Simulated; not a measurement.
# Li4Sb2Gd, PBE +U: a self-consistent calculation at fixed positions

Program: an electronic-structure code (development build), plane waves with its own PAW datasets. The cell is a known structure type with other elements put in, at an estimated volume. It was generated, and needn't be a real material.

## Input

Lengths are in Å, energies in eV and positions fractional. Keys for the starting density, mixing and convergence are left out.

```yaml
crystal:
  lattice:
    - [5.26828452, 0.0, 0.0]
    - [-2.63414176, 4.56246855, 0.0]
    - [-2.63414176, 1.52082252, 6.76306289]
  atoms:
    - { symbol: Li, position: [0.787, 0.213, 0.361] }
    - { symbol: Li, position: [0.213, 0.787, 0.639] }
    - { symbol: Li, position: [0.927, 0.073, 0.781] }
    - { symbol: Li, position: [0.073, 0.927, 0.219] }
    - { symbol: Sb, position: [0.635, 0.365, 0.905] }
    - { symbol: Sb, position: [0.365, 0.635, 0.095] }
    - { symbol: Gd, position: [0.5, 0.5, 0.5] }
kpoints:
  mp_grid: { grid: [4, 4, 3], shift: [0.0, 0.0, 0.5] }
magnetization:
  spin_polarized: true
scf:
  occupations: { method: fermi_dirac, width: 0.029 }
hamiltonian:
  pseudopotentials: { kind: paw }
  xc: pbe
  hubbard:
    projectors: atomic
    sites: [{ species: Gd, l: f, u: 5.54, j: 0.96 }]
basis:
  ecutwfc: 420
```

## Result

- Free energy: -23120.2185 eV per cell, -3302.8884 eV per atom (its zero depends on the PAW datasets)
- Energy extrapolated to zero smearing: -23120.2083 eV per cell
- Valence electrons: 60
- k-points at the start of the run: 17
- Spin: collinear
- Total spin moment of the cell: about 7.9 μB

Electrons near each atom are the smooth valence density's integral over a sphere (radii in Å: Li 1.40, Sb 1.40, Gd 1.40). The spheres may overlap, only waves up to 11 Å⁻¹ are summed, and the values aren't ionic charges. The spin moments are the program's own, from other spheres that don't overlap.

| Atom | Electrons | Spin moment, μB |
|---|---|---|
| Li 1 | 2.55 | 0.04 |
| Li 2 | 2.55 | 0.04 |
| Li 3 | 2.51 | 0.01 |
| Li 4 | 2.51 | 0.01 |
| Sb 5 | 13.12 | 0.02 |
| Sb 6 | 13.12 | 0.02 |
| Gd 7 | 15.85 | 7.14 |

Eigenvalues of the Hubbard occupation matrices (spin up; spin down):

- Gd 7 4f: 1.00 1.00 1.00 1.00 1.00 1.00 1.00; 0.00 0.00 0.00 0.00 0.01 0.01 0.01

Long-wave Fourier components of the smooth valence density, as its integral over the cell times exp(-iG·r), in electrons:

| h k l | d, Å | Re | Im |
|---|---|---|---|
| 0 0 1 | 6.763 | 3.83 | 0.00 |
| 0 1 0 | 4.451 | -23.7 | 0.00 |
| 1 -1 -1 | 4.451 | -23.7 | 0.00 |
| 1 0 0 | 4.451 | -23.7 | 0.00 |
| 0 1 1 | 4.161 | 8.96 | 0.00 |
| 1 -1 0 | 4.161 | 8.96 | 0.00 |
| 1 0 -1 | 4.161 | 8.96 | 0.00 |
| 0 1 -1 | 3.392 | -6.33 | 0.00 |
| 1 -1 -2 | 3.392 | -6.31 | 0.00 |
| 1 0 1 | 3.392 | -6.33 | 0.00 |
| 0 0 2 | 3.381 | 13.9 | 0.00 |
| 0 1 2 | 3.032 | -1.42 | 0.00 |
| 1 -1 1 | 3.032 | -1.42 | 0.00 |
| 1 0 -2 | 3.032 | -1.42 | 0.00 |

This state isn't known to be the ground state.
